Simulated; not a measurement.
# SnP2, PBE: a self-consistent calculation at fixed positions

Program: an electronic-structure code (development build), plane waves with its own PAW datasets. The cell is a crystal's, with a point defect. It was generated, and needn't be a real material.

## Input

Lengths are in Å, energies in eV and positions fractional. Keys for the starting density, mixing and convergence are left out.

```yaml
crystal:
  lattice:
    - [-1.917456, 1.915967, 2.983752]
    - [3.838343, 0.017463, -0.009015]
    - [1.952383, 5.794014, -2.990938]
  atoms:
    - { symbol: Sn, position: [0.986972, 0.974993, 0.995652] }
    - { symbol: P, position: [0.133139, 0.450742, 0.28865] }
    - { symbol: P, position: [0.668663, 0.405767, 0.79824] }
kpoints:
  mp_grid: { grid: [5, 6, 3], shift: [0.5, 0.5, 0.5] }
magnetization:
  spin_polarized: false
scf:
  occupations: { method: fermi_dirac, width: 0.035 }
  lower_state_search: "off"
hamiltonian:
  pseudopotentials: { kind: paw }
  xc: pbe
basis:
  ecutwfc: 420
```

## Result

- Free energy: -7533.1743 eV per cell, -2511.0581 eV per atom (its zero depends on the PAW datasets)
- Energy extrapolated to zero smearing: -7533.1648 eV per cell
- Valence electrons: 24
- k-points at the start of the run: 45
- Spin: not polarised

Electrons near each atom are the smooth valence density's integral over a sphere (radii in Å: Sn 1.40, P 1.39). The spheres may overlap, only waves up to 11 Å⁻¹ are summed, and the values aren't ionic charges.

| Atom | Electrons |
|---|---|
| Sn 1 | 12.22 |
| P 2 | 3.95 |
| P 3 | 4.26 |

Long-wave Fourier components of the smooth valence density, as its integral over the cell times exp(-iG·r), in electrons:

| h k l | d, Å | Re | Im |
|---|---|---|---|
| 0 0 1 | 6.480 | 12.3 | 0.28 |
| 1 0 0 | 3.530 | 9.54 | 1.14 |
| 0 1 1 | 3.308 | 9.06 | 1.63 |
| 1 -1 0 | 3.294 | 7.66 | -0.94 |
| 0 0 2 | 3.240 | 5.29 | 2.52 |
| 1 0 1 | 3.234 | 4.86 | -0.42 |
| 1 -1 -1 | 3.234 | 5.03 | -2.58 |
| 0 1 0 | 3.220 | 4.94 | -0.39 |
| 1 0 -1 | 2.981 | 10.2 | 2.98 |
| 0 1 2 | 2.732 | 9.97 | 1.32 |
| 1 -1 1 | 2.708 | 9.86 | -0.63 |
| 1 -1 -2 | 2.611 | 7.34 | -0.66 |
| 0 1 -1 | 2.590 | 6.63 | 0.64 |
| 1 0 2 | 2.511 | 6.29 | 0.83 |

This state isn't known to be the ground state.
